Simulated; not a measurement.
# Bi2Li2, a composed functional: a self-consistent calculation at fixed positions

Program: an electronic-structure code (development build), plane waves with its own PAW datasets. The cell is a crystal's, with a point defect. It was generated, and needn't be a real material.

## Input

Lengths are in Å, energies in eV and positions fractional. Keys for the starting density, mixing and convergence are left out.

```yaml
crystal:
  lattice:
    - [7.497818, 0.123423, -0.020279]
    - [0.061711, 3.525552, -0.060533]
    - [-0.01014, -0.060533, 3.575203]
  atoms:
    - { symbol: Bi, position: [0.215723, 0.454329, 0.511323] }
    - { symbol: Li, position: [0.783445, 0.52698, 0.501236] }
    - { symbol: Li, position: [0.003365, 0.928589, 0.007821] }
    - { symbol: Bi, position: [0.505017, 0.030884, 0.981874] }
kpoints:
  mp_grid: { grid: [1, 3, 3], shift: [0, 0, 0] }
magnetization:
  spin_polarized: false
scf:
  occupations: { method: fermi_dirac, width: 0.12 }
hamiltonian:
  pseudopotentials: { kind: paw }
  xc: { exchange: pbe, correlation: pbe, exx: { coeff: 0.323 } }
basis:
  ecutwfc: 420
```

## Result

The hybrid ran on the mesh above. Its free energy and density were then corrected to a 3×5×5 mesh, by adding the change that a PBE run showed between the two meshes.

- Free energy: -25204.9131 eV per cell, -6301.2283 eV per atom (its zero depends on the PAW datasets)
- Valence electrons: 36
- k-points at the start of the run: 5
- Spin: not polarised

Electrons near each atom are the smooth valence density's integral over a sphere (radii in Å: Bi 1.40, Li 1.40). The spheres may overlap, only waves up to 11 Å⁻¹ are summed, and the values aren't ionic charges.

| Atom | Electrons |
|---|---|
| Bi 1 | 12.84 |
| Li 2 | 2.49 |
| Li 3 | 2.63 |
| Bi 4 | 12.79 |

Long-wave Fourier components of the smooth valence density, as its integral over the cell times exp(-iG·r), in electrons:

| h k l | d, Å | Re | Im |
|---|---|---|---|
| 1 0 0 | 7.494 | -7.25 | -10.0 |
| 2 0 0 | 3.747 | 1.08 | -4.03 |
| 0 0 1 | 3.574 | -0.05 | 1.64 |
| 0 1 0 | 3.522 | 0.03 | -3.22 |
| 1 0 -1 | 3.232 | -9.28 | 7.57 |
| 1 1 0 | 3.230 | -11.3 | 8.33 |
| 1 0 1 | 3.220 | -8.18 | 5.72 |
| 1 -1 0 | 3.147 | -6.01 | 4.22 |
| 2 1 0 | 2.611 | 14.5 | 2.43 |
| 2 0 -1 | 2.592 | 15.5 | 1.35 |
| 2 0 1 | 2.580 | 15.8 | 1.78 |
| 0 1 -1 | 2.552 | 15.3 | 0.83 |
| 2 -1 0 | 2.524 | 15.7 | 0.55 |
| 3 0 0 | 2.498 | -9.22 | 4.06 |

This state isn't known to be the ground state.
